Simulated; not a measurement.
# Hf2Co2SiH, PBE: a self-consistent calculation at fixed positions

Program: an electronic-structure code (development build), plane waves with its own PAW datasets. The cell is a known structure type with other elements put in, at an estimated volume. It was generated, and needn't be a real material.

## Input

Lengths are in Å, energies in eV and positions fractional. Keys for the starting density, mixing and convergence are left out.

```yaml
crystal:
  lattice:
    - [-1.859131, 2.848051, 4.160846]
    - [3.718263, 0.0, 0.0]
    - [1.859131, 2.848051, -4.160846]
  atoms:
    - { symbol: Hf, position: [0.30941, 0.80941, 0.69059] }
    - { symbol: Hf, position: [0.69059, 0.19059, 0.30941] }
    - { symbol: Co, position: [0.7949, 0.5, 0.7949] }
    - { symbol: Co, position: [0.2051, 0.5, 0.2051] }
    - { symbol: Si, position: [0.0, 0.0, 0.0] }
    - { symbol: H, position: [0.5, 0.5, 0.5] }
kpoints:
  mp_grid: { grid: [4, 5, 4], shift: [0.5, 0.0, 0.5] }
magnetization:
  spin_polarized: false
scf:
  occupations: { method: fermi_dirac }
  lower_state_search: "off"
hamiltonian:
  pseudopotentials: { kind: paw }
  xc: pbe
basis:
  ecutwfc: 420
```

## Result

- Free energy: -42348.3947 eV per cell, -7058.0658 eV per atom (its zero depends on the PAW datasets)
- Energy extrapolated to zero smearing: -42348.2742 eV per cell
- Valence electrons: 91
- k-points at the start of the run: 26
- Spin: not polarised

Electrons near each atom are the smooth valence density's integral over a sphere (radii in Å: Hf 1.40, Co 1.39, Si 1.40, H 0.66). The spheres may overlap, only waves up to 11 Å⁻¹ are summed, and the values aren't ionic charges.

| Atom | Electrons |
|---|---|
| Hf 1 | 23.74 |
| Hf 2 | 23.74 |
| Co 3 | 17.25 |
| Co 4 | 17.25 |
| Si 5 | 3.94 |
| H 6 | 0.69 |

Long-wave Fourier components of the smooth valence density, as its integral over the cell times exp(-iG·r), in electrons:

| h k l | d, Å | Re | Im |
|---|---|---|---|
| 0 0 1 | 4.700 | -5.78 | 0.00 |
| 1 0 0 | 4.700 | -5.78 | 0.00 |
| 1 0 -1 | 4.161 | 1.50 | 0.00 |
| 0 1 0 | 3.395 | -12.4 | 0.00 |
| 1 -1 -1 | 3.395 | -12.4 | 0.00 |
| 0 1 1 | 3.114 | -40.9 | 0.00 |
| 1 -1 0 | 3.114 | -40.9 | 0.00 |
| 1 0 1 | 2.848 | 14.0 | 0.00 |
| 1 0 -2 | 2.494 | 33.5 | 0.00 |
| 2 0 -1 | 2.494 | 33.5 | 0.00 |
| 0 1 -1 | 2.493 | 16.9 | 0.00 |
| 1 1 0 | 2.493 | 16.9 | 0.00 |
| 1 -1 -2 | 2.493 | 16.9 | 0.00 |
| 2 -1 -1 | 2.493 | 16.9 | 0.00 |

This state isn't known to be the ground state.
